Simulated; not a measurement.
# P4K8Be2, a composed functional: a self-consistent calculation at fixed positions

Program: an electronic-structure code (development build), plane waves with its own PAW datasets. The cell is strained, with displaced atoms. It was generated, and needn't be a real material.

## Input

Lengths are in Å, energies in eV and positions fractional. Keys for the starting density, mixing and convergence are left out.

```yaml
crystal:
  lattice:
    - [8.228954, 4.845711, 0.215184]
    - [-2.688864, 4.751972, -0.057062]
    - [0.177011, -3.164561, 7.957714]
  atoms:
    - { symbol: P, position: [0.039294, 0.120727, 0.243825] }
    - { symbol: P, position: [0.535111, 0.60975, 0.235215] }
    - { symbol: P, position: [0.460365, 0.394372, 0.766756] }
    - { symbol: P, position: [0.95949, 0.879475, 0.770556] }
    - { symbol: K, position: [0.179206, 0.573213, 0.135336] }
    - { symbol: K, position: [0.694167, 0.054675, 0.117272] }
    - { symbol: K, position: [0.313684, 0.926369, 0.864919] }
    - { symbol: K, position: [0.817648, 0.42253, 0.873625] }
    - { symbol: K, position: [0.111753, 0.320806, 0.635264] }
    - { symbol: K, position: [0.606359, 0.816667, 0.62148] }
    - { symbol: K, position: [0.39342, 0.193579, 0.371757] }
    - { symbol: K, position: [0.897385, 0.670429, 0.365624] }
    - { symbol: Be, position: [0.002747, 0.993627, 0.008965] }
    - { symbol: Be, position: [0.497701, 0.493658, 0.989606] }
kpoints:
  mp_grid: { grid: [2, 4, 3], shift: [0.0, 0.0, 0.0] }
magnetization:
  spin_polarized: false
scf:
  occupations: { method: gaussian, width: 0.1893 }
  lower_state_search: "off"
hamiltonian:
  pseudopotentials: { kind: paw }
  xc:
    exchange: { pbe: { weight: 1.0, kappa: 0.976, mu: 0.1704 } }
    correlation: pbe
total_charge: 2
basis:
  ecutwfc: 420
```

## Result

- Free energy: -15395.3670 eV per cell, -1099.6691 eV per atom (its zero depends on the PAW datasets)
- Energy extrapolated to zero smearing: -15395.2484 eV per cell
- Valence electrons: 94
- k-points at the start of the run: 14
- Spin: not polarised

Electrons near each atom are the smooth valence density's integral over a sphere (radii in Å: P 1.39, K 1.40, Be 1.31). The spheres may overlap, only waves up to 11 Å⁻¹ are summed, and the values aren't ionic charges.

| Atom | Electrons |
|---|---|
| P 1 | 4.47 |
| P 2 | 4.38 |
| P 3 | 4.53 |
| P 4 | 4.43 |
| K 5 | 7.84 |
| K 6 | 7.83 |
| K 7 | 7.84 |
| K 8 | 7.84 |
| K 9 | 7.83 |
| K 10 | 7.83 |
| K 11 | 7.83 |
| K 12 | 7.83 |
| Be 13 | 2.48 |
| Be 14 | 2.55 |

Long-wave Fourier components of the smooth valence density, as its integral over the cell times exp(-iG·r), in electrons:

| h k l | d, Å | Re | Im |
|---|---|---|---|
| 1 0 0 | 9.440 | 0.82 | -0.32 |
| 0 0 1 | 7.957 | 5.24 | 0.09 |
| 1 0 -1 | 6.598 | 0.65 | 2.00 |
| 1 0 1 | 5.674 | 1.12 | 0.16 |
| 0 1 -1 | 5.198 | 0.46 | -0.46 |
| 0 1 0 | 5.129 | -1.09 | 0.30 |
| 2 0 0 | 4.720 | 2.65 | 0.38 |
| 1 1 -1 | 4.678 | 3.51 | -0.04 |
| 1 -1 0 | 4.577 | 1.32 | 0.90 |
| 1 1 0 | 4.439 | -12.6 | 0.52 |
| 1 -1 1 | 4.438 | -14.4 | -0.06 |
| 2 0 -1 | 4.361 | -11.9 | 1.24 |
| 0 0 2 | 3.979 | -12.4 | 0.71 |
| 1 0 -2 | 3.884 | -1.77 | 2.33 |

This state isn't known to be the ground state.
